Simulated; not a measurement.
# Cs2InNaF6, PBE: a self-consistent calculation at fixed positions

Program: an electronic-structure code (development build), plane waves with its own PAW datasets. The cell matches entry 1539079 of the Crystallography Open Database, at 0.975 times its volume per atom.

## Input

Lengths are in Å, energies in eV and positions fractional. Keys for the starting density, mixing and convergence are left out.

```yaml
crystal:
  lattice:
    - [0.0, 4.4147, 4.4147]
    - [4.4147, 0.0, 4.4147]
    - [4.4147, 4.4147, 0.0]
  atoms:
    - { symbol: Cs, position: [0.25, 0.25, 0.25] }
    - { symbol: Cs, position: [0.75, 0.75, 0.75] }
    - { symbol: In, position: [0.0, 0.0, 0.0] }
    - { symbol: Na, position: [0.5, 0.5, 0.5] }
    - { symbol: F, position: [0.771, 0.229, 0.229] }
    - { symbol: F, position: [0.229, 0.771, 0.229] }
    - { symbol: F, position: [0.229, 0.771, 0.771] }
    - { symbol: F, position: [0.771, 0.229, 0.771] }
    - { symbol: F, position: [0.229, 0.229, 0.771] }
    - { symbol: F, position: [0.771, 0.771, 0.229] }
kpoints:
  mp_grid: { grid: [4, 4, 4], shift: [0.0, 0.0, 0.0] }
magnetization:
  spin_polarized: false
scf:
  occupations: { method: fermi_dirac }
  lower_state_search: "off"
hamiltonian:
  pseudopotentials: { kind: paw }
  xc: pbe
basis:
  ecutwfc: 420
```

## Result

- Free energy: -23286.2314 eV per cell, -2328.6231 eV per atom (its zero depends on the PAW datasets)
- Energy extrapolated to zero smearing: -23286.2314 eV per cell
- Valence electrons: 82
- k-points at the start of the run: 8
- Spin: not polarised

Electrons near each atom are the smooth valence density's integral over a sphere (radii in Å: Cs 1.40, In 1.40, Na 1.40, F 0.96). The spheres may overlap, only waves up to 11 Å⁻¹ are summed, and the values aren't ionic charges.

| Atom | Electrons |
|---|---|
| Cs 1 | 6.72 |
| Cs 2 | 6.72 |
| In 3 | 12.05 |
| Na 4 | 8.29 |
| F 5 | 6.73 |
| F 6 | 6.73 |
| F 7 | 6.73 |
| F 8 | 6.73 |
| F 9 | 6.73 |
| F 10 | 6.73 |

Long-wave Fourier components of the smooth valence density, as its integral over the cell times exp(-iG·r), in electrons:

| h k l | d, Å | Re | Im |
|---|---|---|---|
| 0 0 1 | 5.098 | 7.59 | 0.00 |
| 0 1 0 | 5.098 | 7.59 | 0.00 |
| 1 0 0 | 5.098 | 7.59 | 0.00 |
| 1 1 1 | 5.098 | 7.59 | 0.00 |
| 0 1 1 | 4.415 | 19.8 | 0.00 |
| 1 0 1 | 4.415 | 19.8 | 0.00 |
| 1 1 0 | 4.415 | 19.8 | 0.00 |
| 0 1 -1 | 3.122 | 10.5 | 0.00 |
| 1 0 -1 | 3.122 | 10.5 | 0.00 |
| 1 1 2 | 3.122 | 10.5 | 0.00 |
| 1 -1 0 | 3.122 | 10.5 | 0.00 |
| 1 2 1 | 3.122 | 10.5 | 0.00 |
| 2 1 1 | 3.122 | 10.5 | 0.00 |
| 0 1 2 | 2.662 | -0.81 | 0.00 |

This state isn't known to be the ground state.
